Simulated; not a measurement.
# Mo2Ga2B2, PBE: a self-consistent calculation at fixed positions

Program: an electronic-structure code (development build), plane waves with its own PAW datasets. The cell is a known structure type with other elements put in, then strained and with its atoms displaced. It was generated, and needn't be a real material.

## Input

Lengths are in Å, energies in eV and positions fractional. Keys for the starting density, mixing and convergence are left out.

```yaml
crystal:
  lattice:
    - [3.159203, -0.041089, 0.006591]
    - [1.669019, -7.137341, -0.003404]
    - [-0.006374, -0.002977, -3.158743]
  atoms:
    - { symbol: Mo, position: [0.443598, 0.172576, 0.768038] }
    - { symbol: Mo, position: [0.510782, 0.843938, 0.14429] }
    - { symbol: Ga, position: [0.254918, 0.596003, 0.695238] }
    - { symbol: Ga, position: [0.754167, 0.408869, 0.270707] }
    - { symbol: B, position: [0.906003, 0.108662, 0.182616] }
    - { symbol: B, position: [0.976015, 0.937029, 0.706742] }
kpoints:
  mp_grid: { grid: [6, 3, 6], shift: [0.5, 0.5, 0.0] }
magnetization:
  spin_polarized: false
scf:
  occupations: { method: fermi_dirac }
  lower_state_search: "off"
hamiltonian:
  pseudopotentials: { kind: paw }
  xc: pbe
basis:
  ecutwfc: 420
```

## Result

- Free energy: -17789.1964 eV per cell, -2964.8661 eV per atom (its zero depends on the PAW datasets)
- Energy extrapolated to zero smearing: -17789.1611 eV per cell
- Valence electrons: 60
- k-points at the start of the run: 54
- Spin: not polarised

Electrons near each atom are the smooth valence density's integral over a sphere (radii in Å: Mo 1.40, Ga 1.40, B 1.15). The spheres may overlap, only waves up to 11 Å⁻¹ are summed, and the values aren't ionic charges.

| Atom | Electrons |
|---|---|
| Mo 1 | 13.30 |
| Mo 2 | 12.98 |
| Ga 3 | 12.43 |
| Ga 4 | 12.53 |
| B 5 | 3.41 |
| B 6 | 3.24 |

Long-wave Fourier components of the smooth valence density, as its integral over the cell times exp(-iG·r), in electrons:

| h k l | d, Å | Re | Im |
|---|---|---|---|
| 0 1 0 | 7.115 | -2.78 | -0.99 |
| 0 2 0 | 3.558 | 0.68 | 0.17 |
| 0 0 1 | 3.159 | 1.91 | 1.36 |
| 1 1 0 | 3.100 | 2.18 | -0.76 |
| 1 0 0 | 3.067 | -12.9 | -1.16 |
| 0 1 1 | 2.889 | 7.17 | 2.49 |
| 0 1 -1 | 2.885 | 5.96 | 0.49 |
| 1 2 0 | 2.660 | -10.3 | 1.25 |
| 1 -1 0 | 2.599 | -12.1 | 0.07 |
| 0 3 0 | 2.372 | -8.49 | 1.69 |
| 0 2 1 | 2.364 | 18.3 | 2.08 |
| 0 2 -1 | 2.360 | -24.6 | 5.33 |
| 1 1 -1 | 2.217 | 14.9 | -2.34 |
| 1 1 1 | 2.209 | -23.2 | -4.50 |

This state isn't known to be the ground state.
